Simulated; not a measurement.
# Ge2Br6P2, r2SCAN0: a self-consistent calculation at fixed positions

Program: an electronic-structure code (development build), plane waves with its own PAW datasets. The cell is a known structure type with other elements put in, at an estimated volume. It was generated, and needn't be a real material.

## Input

Lengths are in Å, energies in eV and positions fractional. Keys for the starting density, mixing and convergence are left out.

```yaml
crystal:
  lattice:
    - [7.71309, 0.0, 0.0]
    - [0.0, 6.702123, 0.0]
    - [-1.575593, 0.0, 5.374183]
  atoms:
    - { symbol: Ge, position: [0.1205, 0.25, 0.0738] }
    - { symbol: Ge, position: [0.8795, 0.75, 0.9262] }
    - { symbol: Br, position: [0.1256, 0.25, 0.6761] }
    - { symbol: Br, position: [0.8744, 0.75, 0.3239] }
    - { symbol: Br, position: [0.3233, 0.0062, 0.1878] }
    - { symbol: Br, position: [0.6767, 0.5062, 0.8122] }
    - { symbol: Br, position: [0.6767, 0.9938, 0.8122] }
    - { symbol: Br, position: [0.3233, 0.4938, 0.1878] }
    - { symbol: P, position: [0.7057, 0.25, 0.3257] }
    - { symbol: P, position: [0.2943, 0.75, 0.6743] }
kpoints:
  mp_grid: { grid: [2, 2, 2], shift: [0, 0, 0] }
magnetization:
  spin_polarized: false
scf:
  occupations: { method: fermi_dirac }
hamiltonian:
  pseudopotentials: { kind: paw }
  xc: r2scan0
basis:
  ecutwfc: 500
```

## Result

The hybrid ran on the mesh above. Its free energy and density were then corrected to a 3×3×4 mesh, by adding the change that an r2SCAN run showed between the two meshes.

- Free energy: -26868.0078 eV per cell, -2686.8008 eV per atom (its zero depends on the PAW datasets)
- Valence electrons: 80
- k-points at the start of the run: 8
- Spin: not polarised

Electrons near each atom are the smooth valence density's integral over a sphere (radii in Å: Ge 1.40, Br 1.40, P 1.39). The spheres may overlap, only waves up to 11 Å⁻¹ are summed, and the values aren't ionic charges.

| Atom | Electrons |
|---|---|
| Ge 1 | 13.32 |
| Ge 2 | 13.32 |
| Br 3 | 6.17 |
| Br 4 | 6.17 |
| Br 5 | 6.17 |
| Br 6 | 6.17 |
| Br 7 | 6.17 |
| Br 8 | 6.17 |
| P 9 | 3.60 |
| P 10 | 3.60 |

Long-wave Fourier components of the smooth valence density, as its integral over the cell times exp(-iG·r), in electrons:

| h k l | d, Å | Re | Im |
|---|---|---|---|
| 1 0 0 | 7.402 | 14.3 | 0.00 |
| 0 0 1 | 5.374 | 21.7 | 0.00 |
| 1 0 -1 | 5.081 | 21.7 | 0.00 |
| 1 1 0 | 4.968 | -17.7 | 0.00 |
| 1 -1 0 | 4.968 | 17.7 | 0.00 |
| 0 1 1 | 4.193 | -7.61 | 0.00 |
| 0 1 -1 | 4.193 | 7.61 | 0.00 |
| 1 1 -1 | 4.049 | -13.0 | 0.00 |
| 1 -1 -1 | 4.049 | 13.0 | 0.00 |
| 1 0 1 | 3.863 | -1.12 | 0.00 |
| 2 0 0 | 3.701 | -12.3 | 0.00 |
| 2 0 -1 | 3.550 | -6.65 | 0.00 |
| 0 2 0 | 3.351 | -17.3 | 0.00 |
| 1 1 1 | 3.347 | -13.3 | 0.00 |

This state isn't known to be the ground state.
